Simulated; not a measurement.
# PbS3Zr, PBE: a self-consistent calculation at fixed positions

Program: an electronic-structure code (development build), plane waves with its own PAW datasets. The cell is a known structure type with other elements put in, then strained and with its atoms displaced. It was generated, and needn't be a real material.

## Input

Lengths are in Å, energies in eV and positions fractional. Keys for the starting density, mixing and convergence are left out.

```yaml
crystal:
  lattice:
    - [3.279196, 3.272559, 0.034806]
    - [3.270747, -3.26412, 0.059187]
    - [-0.06597, 0.017092, -4.660004]
  atoms:
    - { symbol: Pb, position: [0.997117, 0.00649, 0.998768] }
    - { symbol: S, position: [0.482364, 0.037496, 0.492005] }
    - { symbol: S, position: [0.963113, 0.506312, 0.49962] }
    - { symbol: S, position: [0.482608, 0.527788, 0.009359] }
    - { symbol: Zr, position: [0.465654, 0.533649, 0.510318] }
kpoints:
  mp_grid: { grid: [4, 4, 4], shift: [0.0, 0.0, 0.5] }
magnetization:
  spin_polarized: false
scf:
  occupations: { method: fermi_dirac }
  lower_state_search: "off"
hamiltonian:
  pseudopotentials: { kind: paw }
  xc: pbe
basis:
  ecutwfc: 420
```

## Result

- Free energy: -18799.2701 eV per cell, -3759.8540 eV per atom (its zero depends on the PAW datasets)
- Energy extrapolated to zero smearing: -18799.2625 eV per cell
- Valence electrons: 44
- k-points at the start of the run: 32
- Spin: not polarised

Electrons near each atom are the smooth valence density's integral over a sphere (radii in Å: Pb 1.40, S 1.32, Zr 1.40). The spheres may overlap, only waves up to 11 Å⁻¹ are summed, and the values aren't ionic charges.

| Atom | Electrons |
|---|---|
| Pb 1 | 11.71 |
| S 2 | 5.63 |
| S 3 | 5.62 |
| S 4 | 5.61 |
| Zr 5 | 10.82 |

Long-wave Fourier components of the smooth valence density, as the integral over the cell of the density times exp(-iG·r), in electrons:

| h k l | d, Å | Re | Im |
|---|---|---|---|
| 0 0 1 | 4.659 | -2.68 | 0.16 |
| 1 0 0 | 4.632 | -2.54 | -1.63 |
| 0 1 0 | 4.620 | -2.54 | 1.31 |
| 0 1 -1 | 3.323 | 11.7 | -0.24 |
| 1 0 -1 | 3.309 | 11.4 | 0.87 |
| 1 1 0 | 3.274 | 11.5 | -0.56 |
| 1 -1 0 | 3.268 | 11.0 | 2.17 |
| 1 0 1 | 3.261 | 11.4 | 0.81 |
| 0 1 1 | 3.239 | 11.3 | -0.88 |
| 1 1 -1 | 2.715 | 8.03 | -0.55 |
| 1 -1 1 | 2.685 | 7.92 | 0.54 |
| 1 -1 -1 | 2.666 | 8.09 | -0.15 |
| 1 1 1 | 2.643 | 7.61 | 0.20 |
| 0 0 2 | 2.329 | 14.1 | -0.45 |

This state isn't known to be the ground state.
